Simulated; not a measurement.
# Li4Fe2Si2O8, r2SCAN: a self-consistent calculation at fixed positions

Program: an electronic-structure code (development build), plane waves with its own PAW datasets. The cell is strained, with displaced atoms. It was generated, and needn't be a real material.

## Input

Lengths are in Å, energies in eV and positions fractional. Keys for the starting density, mixing and convergence are left out.

```yaml
crystal:
  lattice:
    - [6.457793, 0.007437, 0.075833]
    - [0.00634, 5.270465, 0.068683]
    - [0.060063, 0.063815, 4.938031]
  atoms:
    - { symbol: Li, position: [0.246693, 0.327658, 0.026701] }
    - { symbol: Li, position: [0.262333, 0.638142, 0.466233] }
    - { symbol: Li, position: [0.769618, 0.313124, 0.030316] }
    - { symbol: Li, position: [0.748208, 0.723031, 0.497506] }
    - { symbol: Fe, position: [0.518049, 0.805031, 0.006317] }
    - { symbol: Fe, position: [0.985713, 0.164941, 0.490248] }
    - { symbol: Si, position: [0.024384, 0.766234, 0.038475] }
    - { symbol: Si, position: [0.483042, 0.189131, 0.483725] }
    - { symbol: O, position: [0.239969, 0.691145, 0.910557] }
    - { symbol: O, position: [0.290027, 0.293465, 0.41274] }
    - { symbol: O, position: [0.775571, 0.675744, 0.901264] }
    - { symbol: O, position: [0.708539, 0.27022, 0.39045] }
    - { symbol: O, position: [0.970987, 0.142524, 0.978496] }
    - { symbol: O, position: [0.502618, 0.864943, 0.43898] }
    - { symbol: O, position: [0.492374, 0.166946, 0.828551] }
    - { symbol: O, position: [0.992005, 0.814127, 0.312779] }
kpoints:
  mp_grid: { grid: [3, 4, 4], shift: [0.0, 0.5, 0.5] }
magnetization:
  spin_polarized: false
scf:
  occupations: { method: gaussian, width: 0.0304 }
  lower_state_search: "off"
hamiltonian:
  pseudopotentials: { kind: paw }
  xc: r2scan
basis:
  ecutwfc: 500
```

## Result

- Free energy: -15623.6916 eV per cell, -976.4807 eV per atom (its zero depends on the PAW datasets)
- Energy extrapolated to zero smearing: -15623.6907 eV per cell
- Valence electrons: 100
- k-points at the start of the run: 24
- Spin: not polarised

Electrons near each atom are the smooth valence density's integral over a sphere (radii in Å: Li 1.40, Fe 1.40, Si 1.40, O 0.95). The spheres may overlap, only waves up to 11 Å⁻¹ are summed, and the values aren't ionic charges.

| Atom | Electrons |
|---|---|
| Li 1 | 3.54 |
| Li 2 | 3.52 |
| Li 3 | 4.84 |
| Li 4 | 3.90 |
| Fe 5 | 15.73 |
| Fe 6 | 15.36 |
| Si 7 | 7.20 |
| Si 8 | 8.05 |
| O 9 | 5.90 |
| O 10 | 6.07 |
| O 11 | 5.77 |
| O 12 | 5.92 |
| O 13 | 5.67 |
| O 14 | 5.81 |
| O 15 | 5.78 |
| O 16 | 6.07 |

Long-wave Fourier components of the smooth valence density, as its integral over the cell times exp(-iG·r), in electrons:

| h k l | d, Å | Re | Im |
|---|---|---|---|
| 1 0 0 | 6.456 | -1.64 | 3.38 |
| 0 1 0 | 5.269 | 14.6 | 0.39 |
| 0 0 1 | 4.936 | 1.08 | -5.26 |
| 1 1 0 | 4.086 | 0.87 | -12.1 |
| 1 -1 0 | 4.079 | 1.02 | 18.4 |
| 1 0 1 | 3.967 | -12.8 | -4.08 |
| 1 0 -1 | 3.877 | -13.6 | 6.05 |
| 0 1 1 | 3.650 | -4.73 | 20.4 |
| 0 1 -1 | 3.557 | -2.94 | 23.4 |
| 2 0 0 | 3.228 | 18.4 | 3.35 |
| 1 1 1 | 3.203 | -5.79 | -7.24 |
| 1 -1 -1 | 3.152 | -7.84 | 2.94 |
| 1 -1 1 | 3.136 | -4.94 | -1.09 |
| 1 1 -1 | 3.094 | -7.00 | 0.32 |

This state isn't known to be the ground state.
